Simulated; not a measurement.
# Ti2S2, a composed functional: a self-consistent calculation at fixed positions

Program: an electronic-structure code (development build), plane waves with its own PAW datasets. The cell is a known structure type with other elements put in, then strained and with its atoms displaced. It was generated, and needn't be a real material.

## Input

Lengths are in Å, energies in eV and positions fractional. Keys for the starting density, mixing and convergence are left out.

```yaml
crystal:
  lattice:
    - [1.669125, 3.102956, -0.059785]
    - [-1.754584, 3.152296, -0.063235]
    - [0.006029, -0.124131, 5.884445]
  atoms:
    - { symbol: Ti, position: [0.003308, 0.063744, 0.029303], spin: 1.0 }
    - { symbol: Ti, position: [0.965088, 0.029561, 0.477734], spin: 1.0 }
    - { symbol: S, position: [0.384911, 0.247977, 0.212553], spin: 0.0 }
    - { symbol: S, position: [0.640271, 0.680108, 0.76059], spin: 0.0 }
kpoints:
  mp_grid: { grid: [6, 6, 3], shift: [0, 0, 0] }
magnetization:
  spin_polarized: true
scf:
  occupations: { method: gaussian, width: 0.0276 }
hamiltonian:
  pseudopotentials: { kind: paw }
  xc: { exchange: pbe, correlation: pbe, exx: { coeff: 0.13 } }
basis:
  ecutwfc: 420
```

## Result

- Free energy: -6807.4005 eV per cell, -1701.8501 eV per atom (its zero depends on the PAW datasets)
- Energy extrapolated to zero smearing: -6807.4005 eV per cell
- Valence electrons: 36
- k-points at the start of the run: 56
- Spin: collinear
- Total spin moment of the cell: about 0.9 μB

Electrons near each atom are the smooth valence density's integral over a sphere (radii in Å: Ti 1.40, S 1.32). The spheres may overlap, only waves up to 11 Å⁻¹ are summed, and the values aren't ionic charges. The spin moments are the program's own, from other spheres that don't overlap.

| Atom | Electrons | Spin moment, μB |
|---|---|---|
| Ti 1 | 11.59 | 0.09 |
| Ti 2 | 10.97 | 0.53 |
| S 3 | 5.95 | 0.00 |
| S 4 | 5.51 | 0.00 |

Long-wave Fourier components of the smooth valence density, as its integral over the cell times exp(-iG·r), in electrons:

| h k l | d, Å | Re | Im |
|---|---|---|---|
| 0 0 1 | 5.881 | 1.41 | -3.21 |
| 1 1 0 | 3.125 | 11.4 | -3.36 |
| 0 1 0 | 3.038 | 13.0 | -4.62 |
| 1 0 0 | 2.967 | 10.7 | 1.71 |
| 0 0 2 | 2.940 | 8.64 | -1.49 |
| 1 1 -1 | 2.807 | -4.36 | -1.16 |
| 0 1 -1 | 2.722 | 4.34 | 1.37 |
| 1 1 1 | 2.714 | 2.01 | -4.33 |
| 0 1 1 | 2.676 | -5.12 | -4.81 |
| 1 0 -1 | 2.669 | 2.41 | 0.15 |
| 1 0 1 | 2.630 | -2.94 | -3.70 |
| 1 1 -2 | 2.186 | 11.2 | -1.65 |
| 0 1 -2 | 2.135 | 11.0 | -2.43 |
| 1 0 -2 | 2.108 | 11.7 | 1.01 |

This state isn't known to be the ground state.
